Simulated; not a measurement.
# PPr, a composed functional: a self-consistent calculation at fixed positions

Program: an electronic-structure code (development build), plane waves with its own PAW datasets. The cell matches entry 1538136 of the Crystallography Open Database, at 0.971 times its volume per atom.

## Input

Lengths are in Å, energies in eV and positions fractional. Keys for the starting density, mixing and convergence are left out.

```yaml
crystal:
  lattice:
    - [0.0, 2.911287, 2.911287]
    - [2.911287, 0.0, 2.911287]
    - [2.911287, 2.911287, 0.0]
  atoms:
    - { symbol: P, position: [0.0, 0.0, 0.0] }
    - { symbol: Pr, position: [0.5, 0.5, 0.5] }
kpoints:
  mp_grid: { grid: [5, 5, 5], shift: [0.0, 0.0, 0.0] }
magnetization:
  spin_polarized: false
scf:
  occupations: { method: fermi_dirac }
  lower_state_search: "off"
hamiltonian:
  pseudopotentials: { kind: paw }
  xc: { exchange: { rpw86: 0.53, b88: 0.47 }, correlation: pbe }
basis:
  ecutwfc: 420
```

## Result

- Free energy: -7744.4593 eV per cell, -3872.2296 eV per atom (its zero depends on the PAW datasets)
- Energy extrapolated to zero smearing: -7744.2464 eV per cell
- Valence electrons: 18
- k-points at the start of the run: 10
- Spin: not polarised

Electrons near each atom are the smooth valence density's integral over a sphere (radii in Å: P 1.39, Pr 1.40). The spheres may overlap, only waves up to 11 Å⁻¹ are summed, and the values aren't ionic charges.

| Atom | Electrons |
|---|---|
| P 1 | 4.60 |
| Pr 2 | 10.40 |

Long-wave Fourier components of the smooth valence density, as its integral over the cell times exp(-iG·r), in electrons:

| h k l | d, Å | Re | Im |
|---|---|---|---|
| 0 0 1 | 3.362 | -4.14 | 0.00 |
| 0 1 0 | 3.362 | -4.14 | 0.00 |
| 1 0 0 | 3.362 | -4.14 | 0.00 |
| 1 1 1 | 3.362 | -4.14 | 0.00 |
| 0 1 1 | 2.911 | 7.03 | 0.00 |
| 1 0 1 | 2.911 | 7.03 | 0.00 |
| 1 1 0 | 2.911 | 7.03 | 0.00 |
| 0 1 -1 | 2.059 | 2.99 | 0.00 |
| 1 0 -1 | 2.059 | 2.99 | 0.00 |
| 1 1 2 | 2.059 | 2.99 | 0.00 |
| 1 2 1 | 2.059 | 2.99 | 0.00 |
| 1 -1 0 | 2.059 | 2.99 | 0.00 |
| 2 1 1 | 2.059 | 2.99 | 0.00 |
| 0 1 2 | 1.756 | -1.52 | 0.00 |

This state isn't known to be the ground state.
